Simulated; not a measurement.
# BO3H6, B3LYP5: a self-consistent calculation at fixed positions

Program: an electronic-structure code (development build), plane waves with its own PAW datasets. The system is an isolated atom, molecule or cluster in a periodic box.

## Input

Lengths are in Å, energies in eV and positions fractional. Keys for the starting density, mixing and convergence are left out.

```yaml
crystal:
  lattice:
    - [12.666036, 0.0, 0.0]
    - [0.0, 12.666036, 0.0]
    - [0.0, 0.0, 12.666036]
  atoms:
    - { symbol: B, position: [0.5, 0.5, 0.5] }
    - { symbol: O, position: [0.605088408, 0.5, 0.543172085] }
    - { symbol: H, position: [0.624310061, 0.5, 0.617303371] }
    - { symbol: H, position: [0.670872381, 0.5, 0.503962538] }
    - { symbol: O, position: [0.447455796, 0.591009231, 0.543172085] }
    - { symbol: H, position: [0.43784497, 0.607655671, 0.617303371] }
    - { symbol: H, position: [0.41456381, 0.647979822, 0.503962538] }
    - { symbol: O, position: [0.447455796, 0.408990769, 0.543172085] }
    - { symbol: H, position: [0.43784497, 0.392344329, 0.617303371] }
    - { symbol: H, position: [0.41456381, 0.352020178, 0.503962538] }
kpoints:
  mp_grid: { grid: [1, 1, 1], shift: [0, 0, 0] }
magnetization:
  spin_polarized: false
scf:
  occupations: { method: cold, width: 0.0745 }
hamiltonian:
  pseudopotentials: { kind: paw }
  xc: b3lyp5
total_charge: -1
basis:
  ecutwfc: 420
```

## Result

- Free energy: -1952.9789 eV per cell, -195.2979 eV per atom (its zero depends on the PAW datasets)
- Valence electrons: 28
- k-points at the start of the run: 1
- Spin: not polarised

Electrons near each atom are the smooth valence density's integral over a sphere (radii in Å: B 1.15, O 0.95, H 0.66). The spheres may overlap, only waves up to 11 Å⁻¹ are summed, and the values aren't ionic charges.

| Atom | Electrons |
|---|---|
| B 1 | 4.72 |
| O 2 | 6.17 |
| H 3 | 1.03 |
| H 4 | 1.02 |
| O 5 | 6.17 |
| H 6 | 1.03 |
| H 7 | 1.02 |
| O 8 | 6.17 |
| H 9 | 1.03 |
| H 10 | 1.02 |

Long-wave Fourier components of the smooth valence density, as its integral over the cell times exp(-iG·r), in electrons:

| h k l | d, Å | Re | Im |
|---|---|---|---|
| 0 0 1 | 12.666 | -25.1 | 6.84 |
| 0 1 0 | 12.666 | -23.5 | 0.00 |
| 1 0 0 | 12.666 | -23.5 | -0.45 |
| 0 1 1 | 8.956 | 21.4 | -5.65 |
| 0 1 -1 | 8.956 | 21.4 | 5.65 |
| 1 0 1 | 8.956 | 21.5 | -5.26 |
| 1 0 -1 | 8.956 | 21.3 | 6.04 |
| 1 1 0 | 8.956 | 20.0 | -0.76 |
| 1 -1 0 | 8.956 | 20.0 | -0.76 |
| 1 1 1 | 7.313 | -18.1 | 5.39 |
| 1 1 -1 | 7.313 | -18.5 | -4.03 |
| 1 -1 1 | 7.313 | -18.1 | 5.39 |
| 1 -1 -1 | 7.313 | -18.5 | -4.03 |
| 0 0 2 | 6.333 | 19.3 | -10.9 |

This state isn't known to be the ground state.
